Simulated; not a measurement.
# VP, r2SCAN: a self-consistent calculation at fixed positions

Program: an electronic-structure code (development build), plane waves with its own PAW datasets. The cell is a known structure type with other elements put in, at an estimated volume. It was generated, and needn't be a real material.

## Input

Lengths are in Å, energies in eV and positions fractional. Keys for the starting density, mixing and convergence are left out.

```yaml
crystal:
  lattice:
    - [0.0, 2.734009, 2.734009]
    - [2.734009, 0.0, 2.734009]
    - [2.734009, 2.734009, 0.0]
  atoms:
    - { symbol: V, position: [0.0, 0.0, 0.0] }
    - { symbol: P, position: [0.25, 0.25, 0.25] }
kpoints:
  mp_grid: { grid: [6, 6, 6], shift: [0.0, 0.0, 0.0] }
magnetization:
  spin_polarized: false
scf:
  occupations: { method: cold, width: 0.2515 }
  lower_state_search: "off"
hamiltonian:
  pseudopotentials: { kind: paw }
  xc: r2scan
basis:
  ecutwfc: 500
```

## Result

- Free energy: -3676.2750 eV per cell, -1838.1375 eV per atom (its zero depends on the PAW datasets)
- Energy extrapolated to zero smearing: -3676.2641 eV per cell
- Valence electrons: 18
- k-points at the start of the run: 16
- Spin: not polarised

Electrons near each atom are the smooth valence density's integral over a sphere (radii in Å: V 1.40, P 1.39). The spheres may overlap, only waves up to 11 Å⁻¹ are summed, and the values aren't ionic charges.

| Atom | Electrons |
|---|---|
| V 1 | 12.14 |
| P 2 | 4.80 |

Long-wave Fourier components of the smooth valence density, as the integral over the cell of the density times exp(-iG·r), in electrons:

| h k l | d, Å | Re | Im |
|---|---|---|---|
| 0 0 1 | 3.157 | 8.54 | -2.01 |
| 0 1 0 | 3.157 | 8.54 | -2.01 |
| 1 0 0 | 3.157 | 8.54 | -2.01 |
| 1 1 1 | 3.157 | 8.54 | 2.01 |
| 0 1 1 | 2.734 | 6.27 | 0.00 |
| 1 0 1 | 2.734 | 6.27 | 0.00 |
| 1 1 0 | 2.734 | 6.27 | 0.00 |
| 0 1 -1 | 1.933 | 5.72 | 0.00 |
| 1 0 -1 | 1.933 | 5.72 | 0.00 |
| 1 1 2 | 1.933 | 5.72 | 0.00 |
| 1 2 1 | 1.933 | 5.72 | 0.00 |
| 1 -1 0 | 1.933 | 5.72 | 0.00 |
| 2 1 1 | 1.933 | 5.72 | 0.00 |
| 0 1 2 | 1.649 | 4.37 | -0.17 |

This state isn't known to be the ground state.
